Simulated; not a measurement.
# Ge2La2, r2SCAN: a self-consistent calculation at fixed positions

Program: an electronic-structure code (development build), plane waves with its own PAW datasets. The cell is a known structure type with other elements put in, then strained and with its atoms displaced. It was generated, and needn't be a real material.

## Input

Lengths are in Å, energies in eV and positions fractional. Keys for the starting density, mixing and convergence are left out.

```yaml
crystal:
  lattice:
    - [-4.349674, -0.08976, 0.09378]
    - [-0.105371, -5.07316, -0.014395]
    - [-0.076771, 2.553508, 5.879403]
  atoms:
    - { symbol: Ge, position: [0.753691, 0.07742, 0.132948] }
    - { symbol: Ge, position: [0.249189, 0.943656, 0.866329] }
    - { symbol: La, position: [0.746203, 0.355112, 0.719602] }
    - { symbol: La, position: [0.236306, 0.656984, 0.269908] }
kpoints:
  mp_grid: { grid: [4, 4, 3], shift: [0.5, 0.0, 0.5] }
magnetization:
  spin_polarized: false
scf:
  occupations: { method: fermi_dirac, width: 0.0775 }
  lower_state_search: "off"
hamiltonian:
  pseudopotentials: { kind: paw }
  xc: r2scan
basis:
  ecutwfc: 500
```

## Result

- Free energy: -21137.9859 eV per cell, -5284.4965 eV per atom (its zero depends on the PAW datasets)
- Energy extrapolated to zero smearing: -21137.9480 eV per cell
- Valence electrons: 50
- k-points at the start of the run: 24
- Spin: not polarised

Electrons near each atom are the smooth valence density's integral over a sphere (radii in Å: Ge 1.40, La 1.40). The spheres may overlap, only waves up to 11 Å⁻¹ are summed, and the values aren't ionic charges.

| Atom | Electrons |
|---|---|
| Ge 1 | 12.84 |
| Ge 2 | 12.84 |
| La 3 | 8.08 |
| La 4 | 8.08 |

Long-wave Fourier components of the smooth valence density, as its integral over the cell times exp(-iG·r), in electrons:

| h k l | d, Å | Re | Im |
|---|---|---|---|
| 0 0 1 | 5.868 | 14.2 | -0.05 |
| 0 1 -1 | 4.666 | 11.8 | -0.79 |
| 0 1 0 | 4.642 | 13.5 | -1.12 |
| 1 0 0 | 4.344 | 0.70 | 0.02 |
| 1 0 1 | 3.567 | 6.05 | -1.01 |
| 1 0 -1 | 3.420 | -5.98 | 0.38 |
| 1 1 0 | 3.263 | 15.6 | -0.53 |
| 1 1 -1 | 3.213 | -14.2 | 0.72 |
| 1 -1 1 | 3.147 | 14.0 | 1.22 |
| 0 1 -2 | 3.108 | 12.6 | -1.12 |
| 1 -1 0 | 3.088 | -14.5 | -1.07 |
| 0 1 1 | 3.087 | 13.3 | -0.42 |
| 0 0 2 | 2.934 | -9.33 | -0.48 |
| 1 1 1 | 2.590 | 19.7 | -1.08 |

This state isn't known to be the ground state.
